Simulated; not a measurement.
# Au4Yb4Mg4, r2SCAN: a self-consistent calculation at fixed positions

Program: an electronic-structure code (development build), plane waves with its own PAW datasets. The cell is strained, with displaced atoms. It was generated, and needn't be a real material.

## Input

Lengths are in Å, energies in eV and positions fractional. Keys for the starting density, mixing and convergence are left out.

```yaml
crystal:
  lattice:
    - [7.413014, -0.113808, 0.025061]
    - [-0.06723, 4.270611, -0.020177]
    - [0.029344, -0.039993, 8.653937]
  atoms:
    - { symbol: Au, position: [0.230848, 0.200545, 0.399094] }
    - { symbol: Au, position: [0.223975, 0.720813, 0.880105] }
    - { symbol: Au, position: [0.775837, 0.261203, 0.124665] }
    - { symbol: Au, position: [0.729844, 0.76891, 0.598735] }
    - { symbol: Yb, position: [0.033279, 0.278335, 0.687432] }
    - { symbol: Yb, position: [0.457222, 0.746534, 0.171821] }
    - { symbol: Yb, position: [0.504388, 0.31344, 0.83174] }
    - { symbol: Yb, position: [0.981047, 0.760562, 0.315177] }
    - { symbol: Mg, position: [0.121198, 0.23834, 0.049527] }
    - { symbol: Mg, position: [0.369693, 0.728671, 0.567666] }
    - { symbol: Mg, position: [0.643255, 0.224186, 0.434233] }
    - { symbol: Mg, position: [0.859856, 0.785294, 0.94205] }
kpoints:
  mp_grid: { grid: [3, 4, 2], shift: [0.5, 0.0, 0.5] }
magnetization:
  spin_polarized: false
scf:
  occupations: { method: fermi_dirac, width: 0.0235 }
  lower_state_search: standard
hamiltonian:
  pseudopotentials: { kind: paw }
  xc: r2scan
basis:
  ecutwfc: 500
```

## Result

- Free energy: -115590.6333 eV per cell, -9632.5528 eV per atom (its zero depends on the PAW datasets)
- Energy extrapolated to zero smearing: -115590.6294 eV per cell
- Valence electrons: 212
- k-points at the start of the run: 12
- Spin: not polarised

Electrons near each atom are the smooth valence density's integral over a sphere (radii in Å: Au 1.40, Yb 1.40, Mg 1.40). The spheres may overlap, only waves up to 11 Å⁻¹ are summed, and the values aren't ionic charges.

| Atom | Electrons |
|---|---|
| Au 1 | 17.97 |
| Au 2 | 18.04 |
| Au 3 | 17.97 |
| Au 4 | 17.95 |
| Yb 5 | 22.04 |
| Yb 6 | 21.98 |
| Yb 7 | 22.03 |
| Yb 8 | 22.07 |
| Mg 9 | 9.14 |
| Mg 10 | 9.05 |
| Mg 11 | 9.05 |
| Mg 12 | 9.04 |

Long-wave Fourier components of the smooth valence density, as its integral over the cell times exp(-iG·r), in electrons:

| h k l | d, Å | Re | Im |
|---|---|---|---|
| 0 0 1 | 8.653 | 1.43 | -0.11 |
| 1 0 0 | 7.410 | 6.28 | -6.02 |
| 1 0 1 | 5.647 | -4.93 | -5.31 |
| 1 0 -1 | 5.610 | -15.9 | 1.23 |
| 0 0 2 | 4.327 | -13.9 | 1.53 |
| 0 1 0 | 4.269 | -4.91 | 2.02 |
| 0 1 -1 | 3.842 | -26.8 | 12.5 |
| 0 1 1 | 3.815 | 9.94 | -14.0 |
| 1 -1 0 | 3.750 | 6.59 | 7.31 |
| 1 0 2 | 3.747 | 24.5 | 7.04 |
| 1 0 -2 | 3.726 | -32.9 | 0.35 |
| 2 0 0 | 3.705 | 12.4 | -1.48 |
| 1 1 0 | 3.650 | 6.82 | -2.49 |
| 1 -1 1 | 3.455 | -24.6 | 8.61 |

This state isn't known to be the ground state.
